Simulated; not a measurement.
# As2SrCo2, PBE: a self-consistent calculation at fixed positions

Program: an electronic-structure code (development build), plane waves with its own PAW datasets. The cell is a slab in vacuum. It was generated, and needn't be a real material.

## Input

Lengths are in Å, energies in eV and positions fractional. Keys for the starting density, mixing and convergence are left out.

```yaml
crystal:
  lattice:
    - [6.50926, 0.0, 0.0]
    - [-1.250697, -3.687322, 0.0]
    - [0.0, 0.0, 16.512907]
  atoms:
    - { symbol: As, position: [0.386983, 0.680934, 0.107667] }
    - { symbol: As, position: [0.84644, 0.434691, 0.170251] }
    - { symbol: Sr, position: [0.01965, 0.999389, 0.0249] }
    - { symbol: Co, position: [0.659059, 0.808042, 0.191887] }
    - { symbol: Co, position: [0.563019, 0.283534, 0.080071] }
kpoints:
  mp_grid: { grid: [3, 5, 1], shift: [0.5, 0.5, 0.0] }
magnetization:
  spin_polarized: false
scf:
  occupations: { method: fermi_dirac }
  lower_state_search: "off"
hamiltonian:
  pseudopotentials: { kind: paw }
  xc: pbe
basis:
  ecutwfc: 420
```

## Result

- Free energy: -23507.7981 eV per cell, -4701.5596 eV per atom (its zero depends on the PAW datasets)
- Energy extrapolated to zero smearing: -23507.7048 eV per cell
- Valence electrons: 74
- k-points at the start of the run: 8
- Spin: not polarised

Electrons near each atom are the smooth valence density's integral over a sphere (radii in Å: As 1.40, Sr 1.40, Co 1.39). The spheres may overlap, only waves up to 11 Å⁻¹ are summed, and the values aren't ionic charges.

| Atom | Electrons |
|---|---|
| As 1 | 14.34 |
| As 2 | 14.24 |
| Sr 3 | 7.97 |
| Co 4 | 16.82 |
| Co 5 | 16.79 |

Long-wave Fourier components of the smooth valence density, as its integral over the cell times exp(-iG·r), in electrons:

| h k l | d, Å | Re | Im |
|---|---|---|---|
| 0 0 1 | 16.513 | 48.8 | -47.6 |
| 0 0 2 | 8.257 | 0.33 | -53.0 |
| 1 0 0 | 6.164 | -17.9 | 20.6 |
| 1 0 1 | 5.775 | 6.55 | 20.6 |
| 1 0 -1 | 5.775 | -31.5 | -5.57 |
| 0 0 3 | 5.504 | -24.9 | -22.8 |
| 1 0 2 | 4.939 | 12.9 | 3.69 |
| 1 0 -2 | 4.939 | -14.7 | -32.7 |
| 0 0 4 | 4.128 | -15.3 | 3.23 |
| 1 0 3 | 4.106 | 0.86 | -2.12 |
| 1 0 -3 | 4.106 | 16.7 | -32.7 |
| 1 -1 0 | 3.737 | -1.47 | 1.69 |
| 0 1 0 | 3.687 | -7.52 | 5.11 |
| 1 -1 1 | 3.645 | 4.38 | 0.04 |

This state isn't known to be the ground state.
